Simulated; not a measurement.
# ClScO4Bi2, r2SCAN50: a self-consistent calculation at fixed positions

Program: an electronic-structure code (development build), plane waves with its own PAW datasets. The cell is a known structure type with other elements put in, then strained and with its atoms displaced. It was generated, and needn't be a real material.

## Input

Lengths are in Å, energies in eV and positions fractional. Keys for the starting density, mixing and convergence are left out.

```yaml
crystal:
  lattice:
    - [4.028598, 0.115258, 0.038694]
    - [0.115258, 3.870267, 0.05415]
    - [0.08963, 0.125433, 8.775629]
  atoms:
    - { symbol: Cl, position: [0.990102, 0.006707, 0.503196] }
    - { symbol: Sc, position: [0.011766, 0.980308, 0.006218] }
    - { symbol: O, position: [0.500417, 0.00781, 0.848808] }
    - { symbol: O, position: [0.002093, 0.510602, 0.853389] }
    - { symbol: O, position: [0.506511, 0.022039, 0.157031] }
    - { symbol: O, position: [0.986199, 0.489452, 0.145967] }
    - { symbol: Bi, position: [0.516697, 0.479936, 0.724871] }
    - { symbol: Bi, position: [0.484227, 0.50943, 0.281453] }
kpoints:
  mp_grid: { grid: [3, 3, 1], shift: [0, 0, 0] }
magnetization:
  spin_polarized: false
scf:
  occupations: { method: gaussian, width: 0.2001 }
hamiltonian:
  pseudopotentials: { kind: paw }
  xc: r2scan50
basis:
  ecutwfc: 500
```

## Result

The hybrid ran on the mesh above. Its free energy and density were then corrected to a 5×5×2 mesh, by adding the change that an r2SCAN run showed between the two meshes.

- Free energy: -30310.7114 eV per cell, -3788.8389 eV per atom (its zero depends on the PAW datasets)
- Valence electrons: 72
- k-points at the start of the run: 5
- Spin: not polarised

Electrons near each atom are the smooth valence density's integral over a sphere (radii in Å: Cl 1.28, Sc 1.40, O 0.95, Bi 1.40). The spheres may overlap, only waves up to 11 Å⁻¹ are summed, and the values aren't ionic charges.

| Atom | Electrons |
|---|---|
| Cl 1 | 6.23 |
| Sc 2 | 9.14 |
| O 3 | 5.75 |
| O 4 | 5.71 |
| O 5 | 5.73 |
| O 6 | 5.71 |
| Bi 7 | 12.61 |
| Bi 8 | 12.55 |

Long-wave Fourier components of the smooth valence density, as its integral over the cell times exp(-iG·r), in electrons:

| h k l | d, Å | Re | Im |
|---|---|---|---|
| 0 0 1 | 8.772 | 12.4 | -0.24 |
| 0 0 2 | 4.386 | -13.4 | 0.10 |
| 1 0 0 | 4.023 | -7.41 | 0.42 |
| 0 1 0 | 3.864 | -7.32 | -0.89 |
| 1 0 1 | 3.683 | 5.08 | -0.54 |
| 1 0 -1 | 3.631 | 7.68 | -0.29 |
| 0 1 1 | 3.573 | 6.20 | 0.27 |
| 0 1 -1 | 3.501 | 4.67 | 0.83 |
| 1 0 2 | 2.993 | 26.1 | -1.74 |
| 0 1 2 | 2.940 | 21.4 | 0.36 |
| 1 0 -2 | 2.938 | 23.3 | 0.83 |
| 0 0 3 | 2.924 | -6.67 | -0.53 |
| 1 1 0 | 2.871 | 6.37 | 1.51 |
| 0 1 -2 | 2.861 | 23.4 | 2.30 |

This state isn't known to be the ground state.
